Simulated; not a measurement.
# Ni2Ga4Y2, PBE with spin-orbit coupling: a self-consistent calculation at fixed positions

Program: an electronic-structure code (development build), plane waves with its own PAW datasets. The cell is a known structure type with other elements put in, then strained and with its atoms displaced. It was generated, and needn't be a real material.

## Input

Lengths are in Å, energies in eV and positions fractional. Keys for the starting density, mixing and convergence are left out.

```yaml
crystal:
  lattice:
    - [4.169945, 0.001647, -0.10515]
    - [2.081522, -8.749805, -0.321848]
    - [0.10367, -0.126726, -4.160579]
  atoms:
    - { symbol: Ni, position: [0.416508, 0.134758, 0.534689], spin: 2, spin_axis: [0.0249, -0.03044, -0.99923] }
    - { symbol: Ni, position: [0.593647, 0.858596, 0.4988], spin: 2, spin_axis: [0.0249, -0.03044, -0.99923] }
    - { symbol: Ga, position: [0.991461, 0.016298, 0.500502] }
    - { symbol: "Y", position: [0.157523, 0.719161, 0.967416] }
    - { symbol: "Y", position: [0.79538, 0.281934, 0.990207] }
    - { symbol: Ga, position: [0.275843, 0.441457, 0.483956] }
    - { symbol: Ga, position: [0.695761, 0.588675, 0.553377] }
    - { symbol: Ga, position: [0.530892, 0.993316, 0.005355] }
kpoints:
  mp_grid: { grid: [5, 2, 4], shift: [0.5, 0.5, 0.5] }
magnetization:
  noncollinear: true
  spin_orbit: true
scf:
  occupations: { method: fermi_dirac }
hamiltonian:
  pseudopotentials: { kind: paw_fr }
  xc: pbe
basis:
  ecutwfc: 420
```

## Result

- Free energy: -34515.7122 eV per cell, -4314.4640 eV per atom (its zero depends on the PAW datasets)
- Energy extrapolated to zero smearing: -34515.6390 eV per cell
- Valence electrons: 110
- k-points at the start of the run: 40
- Spin: spinor wavefunctions, with every site's spin moment under 0.01 μB

Electrons near each atom are the smooth valence density's integral over a sphere (radii in Å: Ni 1.38, Ga 1.40, Y 1.40). The spheres may overlap, only waves up to 11 Å⁻¹ are summed, and the values aren't ionic charges.

| Atom | Electrons |
|---|---|
| Ni 1 | 17.90 |
| Ni 2 | 17.89 |
| Ga 3 | 12.30 |
| Y 4 | 8.83 |
| Y 5 | 8.82 |
| Ga 6 | 12.13 |
| Ga 7 | 12.25 |
| Ga 8 | 12.32 |

Long-wave Fourier components of the smooth valence density, as its integral over the cell times exp(-iG·r), in electrons:

| h k l | d, Å | Re | Im |
|---|---|---|---|
| 0 1 0 | 8.738 | 21.2 | 1.83 |
| 0 2 0 | 4.369 | 15.1 | -3.86 |
| 0 0 1 | 4.151 | -37.0 | 7.24 |
| 1 0 0 | 4.055 | -25.3 | 3.81 |
| 1 1 0 | 4.050 | -22.4 | 3.06 |
| 0 1 1 | 3.842 | -4.60 | -1.23 |
| 0 1 -1 | 3.663 | -3.53 | -0.28 |
| 1 -1 0 | 3.394 | -2.94 | 4.59 |
| 1 2 0 | 3.384 | -7.64 | -2.96 |
| 0 2 1 | 3.106 | -9.08 | 2.98 |
| 1 1 1 | 2.994 | 21.8 | 0.54 |
| 1 0 1 | 2.952 | 11.7 | -0.44 |
| 0 2 -1 | 2.921 | -21.6 | 5.37 |
| 0 3 0 | 2.913 | -3.31 | -2.22 |

This state isn't known to be the ground state.
